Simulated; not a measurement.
# Ru4Sb4, a composed functional: a self-consistent calculation at fixed positions

Program: an electronic-structure code (development build), plane waves with its own PAW datasets. The cell is strained, with displaced atoms. It was generated, and needn't be a real material.

## Input

Lengths are in Å, energies in eV and positions fractional. Keys for the starting density, mixing and convergence are left out.

```yaml
crystal:
  lattice:
    - [5.99284, -0.165239, -0.145492]
    - [-0.102631, 3.781368, -0.141638]
    - [-0.160598, -0.251718, 6.549515]
  atoms:
    - { symbol: Ru, position: [0.022887, 0.187071, 0.158473] }
    - { symbol: Ru, position: [0.500067, 0.771799, 0.722612] }
    - { symbol: Ru, position: [0.489338, 0.252998, 0.262262] }
    - { symbol: Ru, position: [0.015309, 0.84758, 0.831736] }
    - { symbol: Sb, position: [0.180748, 0.242319, 0.59057] }
    - { symbol: Sb, position: [0.304416, 0.82208, 0.037015] }
    - { symbol: Sb, position: [0.730033, 0.185196, 0.908497] }
    - { symbol: Sb, position: [0.789331, 0.780496, 0.397728] }
kpoints:
  mp_grid: { grid: [3, 5, 3], shift: [0.5, 0.0, 0.0] }
magnetization:
  spin_polarized: false
scf:
  occupations: { method: fermi_dirac }
  lower_state_search: "off"
hamiltonian:
  pseudopotentials: { kind: paw }
  xc:
    exchange: { pbe: { weight: 1.0, kappa: 0.474, mu: 0.1137 } }
    correlation: { pbe: { weight: 1.0, beta: 0.0439 } }
basis:
  ecutwfc: 420
```

## Result

- Free energy: -48809.7656 eV per cell, -6101.2207 eV per atom (its zero depends on the PAW datasets)
- Energy extrapolated to zero smearing: -48809.6402 eV per cell
- Valence electrons: 124
- k-points at the start of the run: 23
- Spin: not polarised

Electrons near each atom are the smooth valence density's integral over a sphere (radii in Å: Ru 1.40, Sb 1.40). The spheres may overlap, only waves up to 11 Å⁻¹ are summed, and the values aren't ionic charges.

| Atom | Electrons |
|---|---|
| Ru 1 | 15.62 |
| Ru 2 | 15.52 |
| Ru 3 | 15.33 |
| Ru 4 | 16.10 |
| Sb 5 | 13.26 |
| Sb 6 | 14.17 |
| Sb 7 | 13.93 |
| Sb 8 | 13.18 |

Long-wave Fourier components of the smooth valence density, as its integral over the cell times exp(-iG·r), in electrons:

| h k l | d, Å | Re | Im |
|---|---|---|---|
| 0 0 1 | 6.529 | 13.5 | 3.61 |
| 1 0 0 | 5.980 | 2.39 | -2.85 |
| 1 0 -1 | 4.529 | 2.60 | -4.26 |
| 1 0 1 | 4.300 | 7.00 | -1.00 |
| 0 1 0 | 3.768 | 23.8 | -1.66 |
| 0 1 -1 | 3.380 | 29.8 | -4.32 |
| 1 -1 0 | 3.274 | 9.67 | 4.42 |
| 0 0 2 | 3.264 | -10.8 | 2.44 |
| 0 1 1 | 3.159 | -8.04 | 3.19 |
| 1 1 0 | 3.109 | 5.17 | -4.29 |
| 2 0 0 | 2.990 | 9.22 | -2.52 |
| 1 -1 1 | 2.974 | -32.7 | -7.35 |
| 1 0 -2 | 2.930 | 35.7 | -3.37 |
| 1 1 -1 | 2.912 | 24.2 | -8.28 |

This state isn't known to be the ground state.
